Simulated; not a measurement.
# N2Ti2I2, r2SCAN: a self-consistent calculation at fixed positions

Program: an electronic-structure code (development build), plane waves with its own PAW datasets. The cell is disordered. It was generated, and needn't be a real material.

## Input

Lengths are in Å, energies in eV and positions fractional. Keys for the starting density, mixing and convergence are left out.

```yaml
crystal:
  lattice:
    - [4.829664, 0.401767, -0.381391]
    - [-0.089747, 4.840856, -0.761918]
    - [-0.772823, -1.350641, 6.164274]
  atoms:
    - { symbol: "N", position: [0.407398, 0.139631, 0.484141] }
    - { symbol: "N", position: [0.242205, 0.498105, 0.686913] }
    - { symbol: Ti, position: [0.884366, 0.112621, 0.230973] }
    - { symbol: Ti, position: [0.254716, 0.063447, 0.84327] }
    - { symbol: I, position: [0.4804, 0.639484, 0.225685] }
    - { symbol: I, position: [0.764833, 0.519711, 0.764709] }
kpoints:
  mp_grid: { grid: [4, 4, 3], shift: [0.5, 0.5, 0.5] }
magnetization:
  spin_polarized: false
scf:
  occupations: { method: fermi_dirac }
  lower_state_search: "off"
hamiltonian:
  pseudopotentials: { kind: paw }
  xc: r2scan
basis:
  ecutwfc: 500
```

## Result

- Free energy: -20826.0680 eV per cell, -3471.0113 eV per atom (its zero depends on the PAW datasets)
- Energy extrapolated to zero smearing: -20825.9707 eV per cell
- Valence electrons: 68
- k-points at the start of the run: 24
- Spin: not polarised

Electrons near each atom are the smooth valence density's integral over a sphere (radii in Å: N 1.02, Ti 1.40, I 1.40). The spheres may overlap, only waves up to 11 Å⁻¹ are summed, and the values aren't ionic charges.

| Atom | Electrons |
|---|---|
| N 1 | 4.43 |
| N 2 | 4.47 |
| Ti 3 | 10.30 |
| Ti 4 | 10.30 |
| I 5 | 15.07 |
| I 6 | 14.98 |

Long-wave Fourier components of the smooth valence density, as its integral over the cell times exp(-iG·r), in electrons:

| h k l | d, Å | Re | Im |
|---|---|---|---|
| 0 0 1 | 5.814 | 4.13 | 2.17 |
| 1 0 0 | 4.748 | -8.81 | 1.87 |
| 0 1 0 | 4.576 | -7.55 | -1.14 |
| 0 1 -1 | 4.431 | -3.05 | 10.8 |
| 1 0 -1 | 4.104 | -0.40 | -6.71 |
| 1 1 -1 | 3.517 | -2.35 | 12.6 |
| 1 0 1 | 3.361 | 4.53 | 7.01 |
| 1 -1 0 | 3.297 | 9.53 | -1.19 |
| 1 1 0 | 3.293 | 6.39 | -20.2 |
| 0 1 1 | 3.105 | 5.62 | -5.20 |
| 1 -1 1 | 3.019 | 30.6 | -4.52 |
| 0 1 -2 | 2.971 | 8.35 | -12.9 |
| 0 0 2 | 2.907 | -27.3 | 1.96 |
| 1 1 -2 | 2.789 | -20.2 | 23.2 |

This state isn't known to be the ground state.
